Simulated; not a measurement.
# V2Li2O4, a composed functional: a self-consistent calculation at fixed positions

Program: an electronic-structure code (development build), plane waves with its own PAW datasets. The cell is a known structure type with other elements put in, at an estimated volume. It was generated, and needn't be a real material.

## Input

Lengths are in Å, energies in eV and positions fractional. Keys for the starting density, mixing and convergence are left out.

```yaml
crystal:
  lattice:
    - [2.82707836, 0.0, 0.0]
    - [0.0, 5.80231336, 0.0]
    - [0.0, 0.0, 4.60798557]
  atoms:
    - { symbol: V, position: [0.25, 0.6347, 0.25] }
    - { symbol: V, position: [0.75, 0.3653, 0.75] }
    - { symbol: Li, position: [0.25, 0.126, 0.25] }
    - { symbol: Li, position: [0.75, 0.874, 0.75] }
    - { symbol: O, position: [0.25, 0.144, 0.75] }
    - { symbol: O, position: [0.75, 0.856, 0.25] }
    - { symbol: O, position: [0.25, 0.602, 0.75] }
    - { symbol: O, position: [0.75, 0.398, 0.25] }
kpoints:
  mp_grid: { grid: [6, 3, 4], shift: [0.0, 0.0, 0.5] }
magnetization:
  spin_polarized: false
scf:
  occupations: { method: gaussian, width: 0.0101 }
  lower_state_search: "off"
hamiltonian:
  pseudopotentials: { kind: paw }
  xc: { exchange: r2scan, correlation: pbesol }
basis:
  ecutwfc: 500
```

## Result

- Free energy: -8539.6716 eV per cell, -1067.4590 eV per atom (its zero depends on the PAW datasets)
- Energy extrapolated to zero smearing: -8539.6713 eV per cell
- Valence electrons: 56
- k-points at the start of the run: 16
- Spin: not polarised

Electrons near each atom are the smooth valence density's integral over a sphere (radii in Å: V 1.40, Li 1.40, O 0.95). The spheres may overlap, only waves up to 11 Å⁻¹ are summed, and the values aren't ionic charges.

| Atom | Electrons |
|---|---|
| V 1 | 12.93 |
| V 2 | 12.93 |
| Li 3 | 3.16 |
| Li 4 | 3.16 |
| O 5 | 5.79 |
| O 6 | 5.79 |
| O 7 | 5.79 |
| O 8 | 5.79 |

Long-wave Fourier components of the smooth valence density, as its integral over the cell times exp(-iG·r), in electrons:

| h k l | d, Å | Re | Im |
|---|---|---|---|
| 0 1 0 | 5.802 | -13.3 | 0.00 |
| 0 1 1 | 3.608 | 12.8 | 0.00 |
| 0 1 -1 | 3.608 | -12.8 | 0.00 |
| 0 2 0 | 2.901 | -1.58 | 0.00 |
| 1 1 0 | 2.542 | 6.90 | 0.00 |
| 1 -1 0 | 2.542 | -6.90 | 0.00 |
| 0 2 1 | 2.455 | -2.40 | 0.00 |
| 0 2 -1 | 2.455 | 2.40 | 0.00 |
| 1 0 1 | 2.410 | -1.99 | 0.00 |
| 1 0 -1 | 2.410 | 1.99 | 0.00 |
| 0 0 2 | 2.304 | -31.1 | 0.00 |
| 1 1 1 | 2.225 | 5.04 | 0.00 |
| 1 1 -1 | 2.225 | -5.04 | 0.00 |
| 1 -1 1 | 2.225 | 5.04 | 0.00 |

This state isn't known to be the ground state.
